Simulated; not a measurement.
# PClBa2, PBE with spin-orbit coupling: a self-consistent calculation at fixed positions

Program: an electronic-structure code (development build), plane waves with its own PAW datasets. The cell is strained, with displaced atoms. It was generated, and needn't be a real material.

## Input

Lengths are in Å, energies in eV and positions fractional. Keys for the starting density, mixing and convergence are left out.

```yaml
crystal:
  lattice:
    - [2.381996, 4.042047, 0.010121]
    - [-2.279796, 3.983042, 0.014809]
    - [-2.321526, 1.331536, 7.563601]
  atoms:
    - { symbol: P, position: [0.465784, 0.005167, 0.50854] }
    - { symbol: Cl, position: [0.991912, 0.04033, 0.97511] }
    - { symbol: Ba, position: [0.304206, 0.498983, 0.744684] }
    - { symbol: Ba, position: [0.761479, 0.428228, 0.263591] }
kpoints:
  mp_grid: { grid: [5, 5, 3], shift: [0.0, 0.5, 0.0] }
magnetization:
  noncollinear: true
  spin_orbit: true
scf:
  occupations: { method: fermi_dirac, width: 0.0141 }
hamiltonian:
  pseudopotentials: { kind: paw_fr }
  xc: pbe
basis:
  ecutwfc: 420
```

## Result

- Free energy: -13750.2528 eV per cell, -3437.5632 eV per atom (its zero depends on the PAW datasets)
- Energy extrapolated to zero smearing: -13750.2528 eV per cell
- Valence electrons: 32
- k-points at the start of the run: 38
- Spin: spinor wavefunctions, with every site's spin moment under 0.01 μB

Electrons near each atom are the smooth valence density's integral over a sphere (radii in Å: P 1.39, Cl 1.28, Ba 1.40). The spheres may overlap, only waves up to 11 Å⁻¹ are summed, and the values aren't ionic charges.

| Atom | Electrons |
|---|---|
| P 1 | 4.40 |
| Cl 2 | 6.24 |
| Ba 3 | 7.39 |
| Ba 4 | 7.36 |

Long-wave Fourier components of the smooth valence density, as its integral over the cell times exp(-iG·r), in electrons:

| h k l | d, Å | Re | Im |
|---|---|---|---|
| 0 0 1 | 7.557 | 0.61 | 1.29 |
| 1 0 0 | 4.012 | 0.48 | -0.18 |
| 1 1 0 | 3.946 | 5.30 | -1.43 |
| 0 1 1 | 3.929 | 0.15 | -0.56 |
| 1 0 -1 | 3.833 | -2.11 | 2.03 |
| 1 1 1 | 3.789 | -1.88 | 0.19 |
| 0 0 2 | 3.779 | -2.50 | 1.65 |
| 0 1 0 | 3.755 | -1.94 | -3.41 |
| 1 0 1 | 3.311 | 14.1 | -0.62 |
| 0 1 2 | 3.268 | 14.0 | 1.30 |
| 1 1 -1 | 3.265 | 13.2 | -0.52 |
| 1 0 -2 | 3.029 | 3.43 | -1.73 |
| 1 1 2 | 3.014 | 0.03 | 0.28 |
| 0 1 -1 | 2.986 | 3.25 | -1.01 |

This state isn't known to be the ground state.
